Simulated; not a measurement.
# TaSe2, r2SCAN +U with spin-orbit coupling: a self-consistent calculation at fixed positions

Program: an electronic-structure code (development build), plane waves with its own PAW datasets. The cell is a known structure type with other elements put in, at an estimated volume. It was generated, and needn't be a real material.

## Input

Lengths are in Å, energies in eV and positions fractional. Keys for the starting density, mixing and convergence are left out.

```yaml
crystal:
  lattice:
    - [1.771442, 3.068223, 0.0]
    - [-1.771442, 3.068223, 0.0]
    - [0.0, -2.045482, 6.505962]
  atoms:
    - { symbol: Ta, position: [0.0, 0.0, 0.0] }
    - { symbol: Se, position: [0.25, 0.25, 0.75] }
    - { symbol: Se, position: [0.75, 0.75, 0.25] }
kpoints:
  mp_grid: { grid: [6, 6, 3], shift: [0.5, 0.5, 0.0] }
magnetization:
  noncollinear: true
  spin_orbit: true
scf:
  occupations: { method: fermi_dirac }
hamiltonian:
  pseudopotentials: { kind: paw_fr }
  xc: r2scan
  hubbard:
    projectors: all-electron-ortho-atomic
    sites: [{ species: Ta, l: d, u: 8.35, j: 0.75 }]
basis:
  ecutwfc: 500
```

## Result

- Free energy: -20864.4706 eV per cell, -6954.8235 eV per atom (its zero depends on the PAW datasets)
- Energy extrapolated to zero smearing: -20864.4453 eV per cell
- Valence electrons: 45
- k-points at the start of the run: 33
- Spin: spinor wavefunctions, with every site's spin moment under 0.01 μB

Electrons near each atom are the smooth valence density's integral over a sphere (radii in Å: Ta 1.40, Se 1.40). The spheres may overlap, only waves up to 11 Å⁻¹ are summed, and the values aren't ionic charges.

| Atom | Electrons |
|---|---|
| Ta 1 | 11.10 |
| Se 2 | 15.21 |
| Se 3 | 15.21 |

Eigenvalues of the Hubbard occupation matrices (spin and orbital together):

- Ta 1 5d: 0.12 0.12 0.15 0.15 0.37 0.37 0.47 0.47 0.68 0.68

Long-wave Fourier components of the smooth valence density, as the integral over the cell of the density times exp(-iG·r), in electrons:

| h k l | d, Å | Re | Im |
|---|---|---|---|
| 0 0 1 | 6.506 | 10.9 | 0.00 |
| 0 0 2 | 3.253 | -15.9 | 0.00 |
| 1 1 -1 | 3.031 | 6.51 | 0.00 |
| 0 1 0 | 3.031 | 6.57 | 0.00 |
| 1 0 0 | 3.031 | 6.57 | 0.00 |
| 1 1 0 | 2.927 | -15.2 | 0.00 |
| 0 1 -1 | 2.927 | -15.2 | 0.00 |
| 1 0 -1 | 2.927 | -15.2 | 0.00 |
| 1 1 -2 | 2.597 | 25.0 | 0.00 |
| 0 1 1 | 2.597 | 25.2 | 0.00 |
| 1 0 1 | 2.597 | 25.2 | 0.00 |
| 1 1 1 | 2.412 | 4.76 | 0.00 |
| 0 1 -2 | 2.412 | 4.74 | 0.00 |
| 1 0 -2 | 2.412 | 4.74 | 0.00 |

A later search on this cell and these settings reached a lower state, so the state above isn't the ground state.
